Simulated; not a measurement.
# Sn2Lu2Ag2, PBE: a self-consistent calculation at fixed positions

Program: an electronic-structure code (development build), plane waves with its own PAW datasets. The cell is disordered. It was generated, and needn't be a real material.

## Input

Lengths are in Å, energies in eV and positions fractional. Keys for the starting density, mixing and convergence are left out.

```yaml
crystal:
  lattice:
    - [5.930475, 0.262552, 0.698267]
    - [0.481694, 4.918035, -0.296064]
    - [-1.343622, -0.216875, 4.876545]
  atoms:
    - { symbol: Sn, position: [0.235965, 0.156349, 0.621507] }
    - { symbol: Sn, position: [0.147092, 0.742033, 0.236419] }
    - { symbol: Lu, position: [0.597863, 0.101364, 0.267729] }
    - { symbol: Lu, position: [0.867275, 0.62703, 0.633223] }
    - { symbol: Ag, position: [0.480434, 0.572911, 0.92727] }
    - { symbol: Ag, position: [0.00968, 0.240048, 0.058463] }
kpoints:
  mp_grid: { grid: [3, 4, 4], shift: [0.5, 0.0, 0.0] }
magnetization:
  spin_polarized: false
scf:
  occupations: { method: fermi_dirac }
  lower_state_search: "off"
hamiltonian:
  pseudopotentials: { kind: paw }
  xc: pbe
basis:
  ecutwfc: 420
```

## Result

- Free energy: -56694.0623 eV per cell, -9449.0104 eV per atom (its zero depends on the PAW datasets)
- Energy extrapolated to zero smearing: -56694.0041 eV per cell
- Valence electrons: 116
- k-points at the start of the run: 26
- Spin: not polarised

Electrons near each atom are the smooth valence density's integral over a sphere (radii in Å: Sn 1.40, Lu 1.40, Ag 1.40). The spheres may overlap, only waves up to 11 Å⁻¹ are summed, and the values aren't ionic charges.

| Atom | Electrons |
|---|---|
| Sn 1 | 12.39 |
| Sn 2 | 12.44 |
| Lu 3 | 22.80 |
| Lu 4 | 22.85 |
| Ag 5 | 18.10 |
| Ag 6 | 18.20 |

Long-wave Fourier components of the smooth valence density, as the integral over the cell of the density times exp(-iG·r), in electrons:

| h k l | d, Å | Re | Im |
|---|---|---|---|
| 1 0 0 | 5.867 | 5.09 | 4.80 |
| 0 0 1 | 4.974 | 5.93 | -7.40 |
| 0 1 0 | 4.878 | -5.62 | -4.51 |
| 1 0 -1 | 4.083 | -6.52 | -15.5 |
| 1 1 0 | 3.985 | -11.8 | -1.72 |
| 0 1 -1 | 3.687 | 6.82 | 17.9 |
| 1 0 1 | 3.559 | -6.39 | 1.63 |
| 1 -1 0 | 3.553 | -3.65 | -7.12 |
| 1 1 -1 | 3.430 | 5.79 | 0.12 |
| 0 1 1 | 3.309 | -20.6 | -34.2 |
| 2 0 0 | 2.933 | 18.4 | -6.60 |
| 1 -1 -1 | 2.898 | -5.36 | -1.61 |
| 1 -1 1 | 2.884 | 17.8 | 63.5 |
| 1 1 1 | 2.866 | 49.0 | -24.7 |

This state isn't known to be the ground state.
